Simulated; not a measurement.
# Sr2Fe2O4, a composed functional: a self-consistent calculation at fixed positions

Program: an electronic-structure code (development build), plane waves with its own PAW datasets. The cell is a slab in vacuum. It was generated, and needn't be a real material.

## Input

Lengths are in Å, energies in eV and positions fractional. Keys for the starting density, mixing and convergence are left out.

```yaml
crystal:
  lattice:
    - [5.292508, 0.0, 0.0]
    - [-0.011272, -3.993603, 0.0]
    - [0.0, 0.0, 21.11436]
  atoms:
    - { symbol: Sr, position: [0.657447, 0.491199, 0.4066378] }
    - { symbol: Sr, position: [0.998288, 0.51269, 0.53030037] }
    - { symbol: Fe, position: [0.092962, 0.970336, 0.40256963] }
    - { symbol: Fe, position: [0.533769, 0.037816, 0.53651579] }
    - { symbol: O, position: [0.807182, 0.974611, 0.46483422] }
    - { symbol: O, position: [0.306651, 0.99602, 0.59743038] }
    - { symbol: O, position: [0.147462, 0.533022, 0.41969318] }
    - { symbol: O, position: [0.575138, 0.53477, 0.52165619] }
kpoints:
  mp_grid: { grid: [4, 5, 1], shift: [0.5, 0.0, 0.0] }
magnetization:
  spin_polarized: false
scf:
  occupations: { method: fermi_dirac }
  lower_state_search: "off"
hamiltonian:
  pseudopotentials: { kind: paw }
  xc: { exchange: { slater: 0.49, rpbe: 0.51 }, correlation: lyp }
efield:
  axis: 3
  dipole_correction: true
basis:
  ecutwfc: 420
```

## Result

- Free energy: -18070.2702 eV per cell, -2258.7838 eV per atom (its zero depends on the PAW datasets)
- Energy extrapolated to zero smearing: -18070.0136 eV per cell
- Valence electrons: 76
- k-points at the start of the run: 10
- Spin: not polarised

Electrons near each atom are the smooth valence density's integral over a sphere (radii in Å: Sr 1.40, Fe 1.40, O 0.95). The spheres may overlap, only waves up to 11 Å⁻¹ are summed, and the values aren't ionic charges.

| Atom | Electrons |
|---|---|
| Sr 1 | 8.14 |
| Sr 2 | 8.15 |
| Fe 3 | 15.81 |
| Fe 4 | 16.06 |
| O 5 | 5.63 |
| O 6 | 5.46 |
| O 7 | 5.61 |
| O 8 | 5.61 |

Long-wave Fourier components of the smooth valence density, as its integral over the cell times exp(-iG·r), in electrons:

| h k l | d, Å | Re | Im |
|---|---|---|---|
| 0 0 1 | 21.114 | -68.1 | -8.96 |
| 0 0 2 | 10.557 | 47.3 | 13.1 |
| 0 0 3 | 7.038 | -21.7 | -10.2 |
| 1 0 0 | 5.293 | -0.21 | -0.58 |
| 0 0 4 | 5.279 | -0.47 | 1.12 |
| 1 0 1 | 5.134 | 1.46 | -11.3 |
| 1 0 -1 | 5.134 | 1.69 | 9.17 |
| 1 0 2 | 4.731 | -4.63 | 22.7 |
| 1 0 -2 | 4.731 | -5.47 | -12.1 |
| 1 0 3 | 4.230 | 8.15 | -30.1 |
| 1 0 -3 | 4.230 | 9.95 | 9.58 |
| 0 0 5 | 4.223 | 13.3 | 10.7 |
| 0 1 0 | 3.994 | 13.2 | 2.65 |
| 0 1 1 | 3.924 | -9.05 | -0.84 |

This state isn't known to be the ground state.
